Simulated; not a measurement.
# In2Co3S2, r2SCAN with spin-orbit coupling: a self-consistent calculation at fixed positions

Program: an electronic-structure code (development build), plane waves with its own PAW datasets. The cell is strained, with displaced atoms. It was generated, and needn't be a real material.

## Input

Lengths are in Å, energies in eV and positions fractional. Keys for the starting density, mixing and convergence are left out.

```yaml
crystal:
  lattice:
    - [0.079334, -3.075191, 4.448724]
    - [2.559152, -1.557127, -4.348]
    - [3.105819, 1.575175, 4.460435]
  atoms:
    - { symbol: In, position: [0.003402, 0.999171, 0.998019] }
    - { symbol: Co, position: [0.00035, 0.505461, 0.49598], spin: 3, spin_axis: [0.54884, 0.27836, 0.78822] }
    - { symbol: Co, position: [0.50099, 0.002233, 0.499742], spin: 3, spin_axis: [0.54884, 0.27836, 0.78822] }
    - { symbol: Co, position: [0.990399, 0.981589, 0.496134], spin: 3, spin_axis: [0.54884, 0.27836, 0.78822] }
    - { symbol: S, position: [0.715451, 0.282017, 0.842374] }
    - { symbol: S, position: [0.276862, 0.720623, 0.162654] }
    - { symbol: In, position: [0.500261, 0.504067, 0.512527] }
kpoints:
  mp_grid: { grid: [4, 4, 4], shift: [0.5, 0.0, 0.0] }
magnetization:
  noncollinear: true
  spin_orbit: true
scf:
  occupations: { method: fermi_dirac, width: 0.0123 }
hamiltonian:
  pseudopotentials: { kind: paw_fr }
  xc: r2scan
basis:
  ecutwfc: 500
```

## Result

- Free energy: -28407.9885 eV per cell, -4058.2841 eV per atom (its zero depends on the PAW datasets)
- Energy extrapolated to zero smearing: -28407.9880 eV per cell
- Valence electrons: 89
- k-points at the start of the run: 64
- Spin: spinor wavefunctions
- Total spin moment of the cell: about (1.8, 0.9, 2.5) μB

Electrons near each atom are the smooth valence density's integral over a sphere (radii in Å: In 1.40, Co 1.39, S 1.32). The spheres may overlap, only waves up to 11 Å⁻¹ are summed, and the values aren't ionic charges. The spin moments are the program's own, under a smooth weight round each atom that overlaps its neighbours', so an atom can show some of a neighbour's spin and they needn't add up to the total.

| Atom | Electrons | Spin moment (x, y, z), μB |
|---|---|---|
| In 1 | 11.35 | -0.02, -0.01, -0.03 |
| Co 2 | 17.03 | 0.64, 0.33, 0.92 |
| Co 3 | 16.87 | 0.66, 0.33, 0.95 |
| Co 4 | 16.96 | 0.65, 0.33, 0.92 |
| S 5 | 5.47 | -0.01, -0.01, -0.02 |
| S 6 | 5.59 | -0.01, -0.01, -0.01 |
| In 7 | 11.56 | -0.04, -0.02, -0.05 |

Long-wave Fourier components of the smooth valence density, as its integral over the cell times exp(-iG·r), in electrons:

| h k l | d, Å | Re | Im |
|---|---|---|---|
| 0 0 1 | 4.701 | -40.0 | 0.08 |
| 1 -1 1 | 4.414 | 13.1 | 1.81 |
| 1 0 0 | 4.388 | 13.0 | 0.73 |
| 0 1 0 | 4.373 | 12.9 | 2.30 |
| 1 0 1 | 3.962 | -2.65 | -2.47 |
| 1 -1 0 | 3.851 | -2.62 | -1.60 |
| 0 1 -1 | 3.789 | -2.60 | -1.55 |
| 0 1 1 | 2.824 | 5.54 | -2.39 |
| 1 -1 2 | 2.820 | 5.46 | -2.20 |
| 1 0 -1 | 2.767 | 5.16 | 0.24 |
| 2 -1 1 | 2.703 | 5.94 | -0.18 |
| 1 1 0 | 2.663 | 5.56 | 2.53 |
| 1 -2 1 | 2.640 | 5.75 | 0.70 |
| 1 0 2 | 2.455 | 8.29 | 2.84 |

This state isn't known to be the ground state.
